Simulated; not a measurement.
# Sn4Ga2Nb10, r2SCAN: a self-consistent calculation at fixed positions

Program: an electronic-structure code (development build), plane waves with its own PAW datasets. The cell is disordered. It was generated, and needn't be a real material.

## Input

Lengths are in Å, energies in eV and positions fractional. Keys for the starting density, mixing and convergence are left out.

```yaml
crystal:
  lattice:
    - [7.224994, 1.404014, -1.388443]
    - [0.814828, 6.780827, 0.797873]
    - [-1.841806, 0.950795, 7.473264]
  atoms:
    - { symbol: Sn, position: [0.946616, 0.905202, 0.692083] }
    - { symbol: Sn, position: [0.755573, 0.726748, 0.476758] }
    - { symbol: Sn, position: [0.207033, 0.402327, 0.342551] }
    - { symbol: Sn, position: [0.953288, 0.631929, 0.96679] }
    - { symbol: Ga, position: [0.267043, 0.356369, 0.039912] }
    - { symbol: Ga, position: [0.853727, 0.973958, 0.014201] }
    - { symbol: Nb, position: [0.477666, 0.960248, 0.8358] }
    - { symbol: Nb, position: [0.139615, 0.387299, 0.663593] }
    - { symbol: Nb, position: [0.337788, 0.686305, 0.624087] }
    - { symbol: Nb, position: [0.600072, 0.207864, 0.375701] }
    - { symbol: Nb, position: [0.154004, 0.053559, 0.961423] }
    - { symbol: Nb, position: [0.733547, 0.374487, 0.695078] }
    - { symbol: Nb, position: [0.762362, 0.573813, 0.187832] }
    - { symbol: Nb, position: [0.403344, 0.663901, 0.284082] }
    - { symbol: Nb, position: [0.588202, 0.317323, 0.98794] }
    - { symbol: Nb, position: [0.02954, 0.123573, 0.420116] }
kpoints:
  mp_grid: { grid: [3, 3, 3], shift: [0.5, 0.0, 0.0] }
magnetization:
  spin_polarized: false
scf:
  occupations: { method: fermi_dirac, width: 0.0311 }
  lower_state_search: "off"
hamiltonian:
  pseudopotentials: { kind: paw }
  xc: r2scan
basis:
  ecutwfc: 500
```

## Result

- Free energy: -77356.9325 eV per cell, -4834.8083 eV per atom (its zero depends on the PAW datasets)
- Energy extrapolated to zero smearing: -77356.9122 eV per cell
- Valence electrons: 212
- k-points at the start of the run: 14
- Spin: not polarised

Electrons near each atom are the smooth valence density's integral over a sphere (radii in Å: Sn 1.40, Ga 1.40, Nb 1.40). The spheres may overlap, only waves up to 11 Å⁻¹ are summed, and the values aren't ionic charges.

| Atom | Electrons |
|---|---|
| Sn 1 | 12.82 |
| Sn 2 | 12.71 |
| Sn 3 | 12.76 |
| Sn 4 | 12.83 |
| Ga 5 | 12.73 |
| Ga 6 | 12.46 |
| Nb 7 | 11.21 |
| Nb 8 | 11.45 |
| Nb 9 | 11.31 |
| Nb 10 | 11.47 |
| Nb 11 | 11.49 |
| Nb 12 | 11.31 |
| Nb 13 | 11.44 |
| Nb 14 | 11.41 |
| Nb 15 | 11.39 |
| Nb 16 | 11.30 |

Long-wave Fourier components of the smooth valence density, as its integral over the cell times exp(-iG·r), in electrons:

| h k l | d, Å | Re | Im |
|---|---|---|---|
| 0 0 1 | 6.702 | 6.43 | 4.53 |
| 1 0 0 | 6.353 | 12.3 | 3.00 |
| 1 0 -1 | 6.327 | 2.17 | -10.8 |
| 0 1 0 | 6.185 | -14.2 | -6.49 |
| 1 1 0 | 5.694 | -2.38 | 12.7 |
| 0 1 1 | 5.638 | 3.48 | 11.6 |
| 1 1 -1 | 4.565 | -8.57 | 7.42 |
| 1 -1 -1 | 4.293 | -5.32 | -10.8 |
| 1 1 1 | 4.145 | -7.29 | 15.7 |
| 0 1 -1 | 3.912 | 13.4 | -22.8 |
| 1 0 1 | 3.804 | 1.68 | 9.42 |
| 1 0 -2 | 3.788 | 11.8 | 14.9 |
| 1 -1 0 | 3.753 | 24.4 | 4.93 |
| 2 0 -1 | 3.598 | 9.07 | -3.77 |

This state isn't known to be the ground state.
